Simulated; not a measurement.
# O8Mo2V2, PBE +U: a self-consistent calculation at fixed positions

Program: an electronic-structure code (development build), plane waves with its own PAW datasets. The cell is a known structure type with other elements put in, at an estimated volume. It was generated, and needn't be a real material.

## Input

Lengths are in Å, energies in eV and positions fractional. Keys for the starting density, mixing and convergence are left out.

```yaml
crystal:
  lattice:
    - [4.66517306, 0.0, 0.0]
    - [0.0, 5.6816646, 0.0]
    - [0.0, 0.0, 4.94659365]
  atoms:
    - { symbol: O, position: [0.254, 0.3757, 0.3939] }
    - { symbol: O, position: [0.746, 0.3757, 0.1061] }
    - { symbol: O, position: [0.746, 0.6243, 0.6061] }
    - { symbol: O, position: [0.254, 0.6243, 0.8939] }
    - { symbol: Mo, position: [0.0, 0.1773, 0.25], spin: 2.0 }
    - { symbol: Mo, position: [0.0, 0.8227, 0.75], spin: -2.0 }
    - { symbol: O, position: [0.2176, 0.108, 0.9321] }
    - { symbol: O, position: [0.7824, 0.108, 0.5679] }
    - { symbol: O, position: [0.7824, 0.892, 0.0679] }
    - { symbol: O, position: [0.2176, 0.892, 0.4321] }
    - { symbol: V, position: [0.5, 0.6712, 0.25], spin: 2.0 }
    - { symbol: V, position: [0.5, 0.3288, 0.75], spin: -2.0 }
kpoints:
  mp_grid: { grid: [4, 3, 4], shift: [0.5, 0.0, 0.5] }
magnetization:
  spin_polarized: true
scf:
  occupations: { method: fermi_dirac, width: 0.136 }
hamiltonian:
  pseudopotentials: { kind: paw }
  xc: pbe
  hubbard:
    projectors: all-electron-ortho-atomic
    sites:
      - { species: Mo, l: d, u_eff: 0.67 }
      - { species: V, l: d, u_eff: 5.09 }
basis:
  ecutwfc: 420
```

## Result

- Free energy: -20273.8555 eV per cell, -1689.4880 eV per atom (its zero depends on the PAW datasets)
- Energy extrapolated to zero smearing: -20273.8458 eV per cell
- Valence electrons: 102
- k-points at the start of the run: 16
- Spin: collinear
- Total spin moment of the cell: about 0.0 μB

Electrons near each atom are the smooth valence density's integral over a sphere (radii in Å: O 0.95, Mo 1.40, V 1.40). The spheres may overlap, only waves up to 11 Å⁻¹ are summed, and the values aren't ionic charges. The spin moments are the program's own, from other spheres that don't overlap.

| Atom | Electrons | Spin moment, μB |
|---|---|---|
| O 1 | 5.80 | 0.00 |
| O 2 | 5.80 | 0.00 |
| O 3 | 5.80 | 0.00 |
| O 4 | 5.80 | 0.00 |
| Mo 5 | 13.93 | -0.02 |
| Mo 6 | 13.93 | 0.02 |
| O 7 | 5.79 | 0.02 |
| O 8 | 5.79 | 0.02 |
| O 9 | 5.79 | -0.02 |
| O 10 | 5.79 | -0.02 |
| V 11 | 12.35 | 2.11 |
| V 12 | 12.35 | -2.11 |

Long-wave Fourier components of the smooth valence density, as its integral over the cell times exp(-iG·r), in electrons:

| h k l | d, Å | Re | Im |
|---|---|---|---|
| 0 1 0 | 5.682 | 0.99 | 0.00 |
| 1 0 0 | 4.665 | 3.62 | 0.00 |
| 0 1 1 | 3.731 | -2.99 | 0.00 |
| 0 1 -1 | 3.731 | 2.99 | 0.00 |
| 1 1 0 | 3.606 | 19.9 | 0.00 |
| 1 -1 0 | 3.606 | 19.9 | 0.00 |
| 1 1 1 | 2.914 | -26.4 | 0.00 |
| 1 1 -1 | 2.914 | 26.1 | 0.00 |
| 1 -1 1 | 2.914 | 26.4 | 0.00 |
| 1 -1 -1 | 2.914 | -26.1 | 0.00 |
| 0 2 0 | 2.841 | -13.7 | 0.00 |
| 0 0 2 | 2.473 | -12.6 | 0.00 |
| 0 2 1 | 2.463 | -5.74 | 0.00 |
| 0 2 -1 | 2.463 | 5.74 | 0.00 |

This state isn't known to be the ground state.
